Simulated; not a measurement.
# Zn4Ho2, PBE: a self-consistent calculation at fixed positions

Program: an electronic-structure code (development build), plane waves with its own PAW datasets. The cell is strained, with displaced atoms. It was generated, and needn't be a real material.

## Input

Lengths are in Å, energies in eV and positions fractional. Keys for the starting density, mixing and convergence are left out.

```yaml
crystal:
  lattice:
    - [-2.210565, 3.47868, 3.774795]
    - [4.436854, 0.013926, -0.003661]
    - [2.232522, 3.458037, -3.742783]
  atoms:
    - { symbol: Zn, position: [0.208974, 0.198703, 0.852701] }
    - { symbol: Zn, position: [0.671919, 0.183343, 0.301824] }
    - { symbol: Zn, position: [0.814324, 0.875998, 0.081553] }
    - { symbol: Zn, position: [0.402607, 0.801826, 0.748848] }
    - { symbol: Ho, position: [0.827972, 0.582418, 0.710782] }
    - { symbol: Ho, position: [0.184753, 0.457636, 0.265839] }
kpoints:
  mp_grid: { grid: [4, 5, 4], shift: [0.5, 0.0, 0.5] }
magnetization:
  spin_polarized: false
scf:
  occupations: { method: fermi_dirac }
  lower_state_search: "off"
hamiltonian:
  pseudopotentials: { kind: paw }
  xc: pbe
basis:
  ecutwfc: 420
```

## Result

- Free energy: -35911.6192 eV per cell, -5985.2699 eV per atom (its zero depends on the PAW datasets)
- Energy extrapolated to zero smearing: -35910.9581 eV per cell
- Valence electrons: 90
- k-points at the start of the run: 40
- Spin: not polarised

Electrons near each atom are the smooth valence density's integral over a sphere (radii in Å: Zn 1.40, Ho 1.40). The spheres may overlap, only waves up to 11 Å⁻¹ are summed, and the values aren't ionic charges.

| Atom | Electrons |
|---|---|
| Zn 1 | 11.51 |
| Zn 2 | 11.37 |
| Zn 3 | 11.51 |
| Zn 4 | 11.44 |
| Ho 5 | 19.03 |
| Ho 6 | 19.01 |

Long-wave Fourier components of the smooth valence density, as its integral over the cell times exp(-iG·r), in electrons:

| h k l | d, Å | Re | Im |
|---|---|---|---|
| 1 0 0 | 5.120 | 8.64 | 2.13 |
| 0 0 1 | 5.073 | 5.98 | 3.36 |
| 1 -1 -1 | 3.823 | -9.96 | -2.04 |
| 0 1 0 | 3.818 | -12.0 | 1.62 |
| 1 0 -1 | 3.757 | 6.34 | 0.03 |
| 0 1 1 | 3.748 | -7.08 | 1.94 |
| 1 -1 0 | 3.727 | -0.68 | 7.73 |
| 1 0 1 | 3.468 | 1.42 | -4.82 |
| 1 1 0 | 2.658 | -20.6 | 4.72 |
| 2 -1 -1 | 2.654 | -19.8 | -0.26 |
| 1 -1 -2 | 2.649 | 20.4 | 0.22 |
| 0 1 -1 | 2.637 | 23.8 | 1.20 |
| 1 1 1 | 2.580 | 31.1 | -5.99 |
| 0 1 2 | 2.570 | 37.3 | 3.15 |

This state isn't known to be the ground state.
